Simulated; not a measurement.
# LiO, a composed functional: a self-consistent calculation at fixed positions

Program: an electronic-structure code (development build), plane waves with its own PAW datasets. The system is an isolated atom, molecule or cluster in a periodic box.

## Input

Lengths are in Å, energies in eV and positions fractional. Keys for the starting density, mixing and convergence are left out.

```yaml
crystal:
  lattice:
    - [12.741581, 0.0, 0.0]
    - [0.0, 12.741581, 0.0]
    - [0.0, 0.0, 12.741581]
  atoms:
    - { symbol: Li, position: [0.5, 0.5, 0.422099145], spin: 0.5 }
    - { symbol: O, position: [0.5, 0.5, 0.577900855], spin: 0.5 }
kpoints:
  mp_grid: { grid: [1, 1, 1], shift: [0.0, 0.0, 0.0] }
magnetization:
  spin_polarized: true
scf:
  occupations: { method: fermi_dirac }
hamiltonian:
  pseudopotentials: { kind: paw }
  xc: { exchange: r2scan, correlation: pbe }
basis:
  ecutwfc: 500
```

## Result

- Free energy: -770.0726 eV per cell, -385.0363 eV per atom (its zero depends on the PAW datasets)
- Energy extrapolated to zero smearing: -770.0725 eV per cell
- Valence electrons: 9
- k-points at the start of the run: 1 (the crystal's symmetry wasn't imposed)
- Spin: collinear
- Total spin moment of the cell: about 1.0 μB

Electrons near each atom are the smooth valence density's integral over a sphere (radii in Å: Li 1.40, O 0.95). The spheres may overlap, only waves up to 11 Å⁻¹ are summed, and the values aren't ionic charges. The spin moments are the program's own, from other spheres that don't overlap.

| Atom | Electrons | Spin moment, μB |
|---|---|---|
| Li 1 | 2.48 | 0.00 |
| O 2 | 5.35 | 0.82 |

Long-wave Fourier components of the smooth valence density, as its integral over the cell times exp(-iG·r), in electrons:

| h k l | d, Å | Re | Im |
|---|---|---|---|
| 0 0 1 | 12.742 | -7.81 | 2.10 |
| 0 1 0 | 12.742 | -8.79 | 0.00 |
| 1 0 0 | 12.742 | -8.79 | 0.00 |
| 0 1 1 | 9.010 | 7.63 | -2.03 |
| 0 1 -1 | 9.010 | 7.63 | 2.03 |
| 1 0 1 | 9.010 | 7.63 | -2.03 |
| 1 0 -1 | 9.010 | 7.63 | 2.03 |
| 1 1 0 | 9.010 | 8.55 | 0.00 |
| 1 -1 0 | 9.010 | 8.64 | 0.00 |
| 1 1 1 | 7.356 | -7.42 | 1.95 |
| 1 1 -1 | 7.356 | -7.42 | -1.95 |
| 1 -1 1 | 7.356 | -7.50 | 1.98 |
| 1 -1 -1 | 7.356 | -7.50 | -1.98 |
| 0 0 2 | 6.371 | 4.73 | -3.34 |

This state isn't known to be the ground state.
